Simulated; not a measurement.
# Sn2Ti2Pt2, PBE: a self-consistent calculation at fixed positions

Program: an electronic-structure code (development build), plane waves with its own PAW datasets. The cell is a crystal's, with a point defect. It was generated, and needn't be a real material.

## Input

Lengths are in Å, energies in eV and positions fractional. Keys for the starting density, mixing and convergence are left out.

```yaml
crystal:
  lattice:
    - [-3.143263, -0.000141, 3.154847]
    - [3.140248, 0.016667, 3.151832]
    - [0.016809, 6.305261, 0.016526]
  atoms:
    - { symbol: Sn, position: [0.991078, 0.993428, 0.488509] }
    - { symbol: Sn, position: [0.436756, 0.490732, 0.992821] }
    - { symbol: Ti, position: [0.959876, 0.998368, 0.980124] }
    - { symbol: Pt, position: [0.513233, 0.54959, 0.47155] }
    - { symbol: Ti, position: [0.968185, 0.489717, 0.216076] }
    - { symbol: Pt, position: [0.541757, 0.046088, 0.755367] }
kpoints:
  mp_grid: { grid: [4, 4, 3], shift: [0.0, 0.5, 0.5] }
magnetization:
  spin_polarized: false
scf:
  occupations: { method: fermi_dirac }
  lower_state_search: "off"
hamiltonian:
  pseudopotentials: { kind: paw }
  xc: pbe
basis:
  ecutwfc: 420
```

## Result

- Free energy: -42094.2397 eV per cell, -7015.7066 eV per atom (its zero depends on the PAW datasets)
- Energy extrapolated to zero smearing: -42094.1261 eV per cell
- Valence electrons: 88
- k-points at the start of the run: 24
- Spin: not polarised

Electrons near each atom are the smooth valence density's integral over a sphere (radii in Å: Sn 1.40, Ti 1.40, Pt 1.40). The spheres may overlap, only waves up to 11 Å⁻¹ are summed, and the values aren't ionic charges.

| Atom | Electrons |
|---|---|
| Sn 1 | 12.32 |
| Sn 2 | 12.50 |
| Ti 3 | 11.00 |
| Pt 4 | 16.85 |
| Ti 5 | 11.16 |
| Pt 6 | 17.19 |

Long-wave Fourier components of the smooth valence density, as the integral over the cell of the density times exp(-iG·r), in electrons:

| h k l | d, Å | Re | Im |
|---|---|---|---|
| 0 0 1 | 6.305 | -2.45 | 3.76 |
| 1 0 0 | 4.453 | -8.84 | 5.53 |
| 0 1 0 | 4.449 | 0.01 | -0.41 |
| 0 1 1 | 3.648 | 3.72 | 17.4 |
| 1 0 -1 | 3.638 | 5.27 | 15.3 |
| 1 0 1 | 3.637 | 2.07 | -20.7 |
| 0 1 -1 | 3.622 | -3.92 | -27.1 |
| 1 1 0 | 3.153 | 16.8 | 6.11 |
| 0 0 2 | 3.153 | 16.5 | 5.54 |
| 1 -1 0 | 3.142 | 15.9 | 6.01 |
| 1 1 1 | 2.826 | -13.4 | 4.87 |
| 1 -1 -1 | 2.818 | -4.85 | 6.33 |
| 1 1 -1 | 2.814 | 3.05 | 11.4 |
| 1 -1 1 | 2.806 | -5.94 | -3.03 |

This state isn't known to be the ground state.
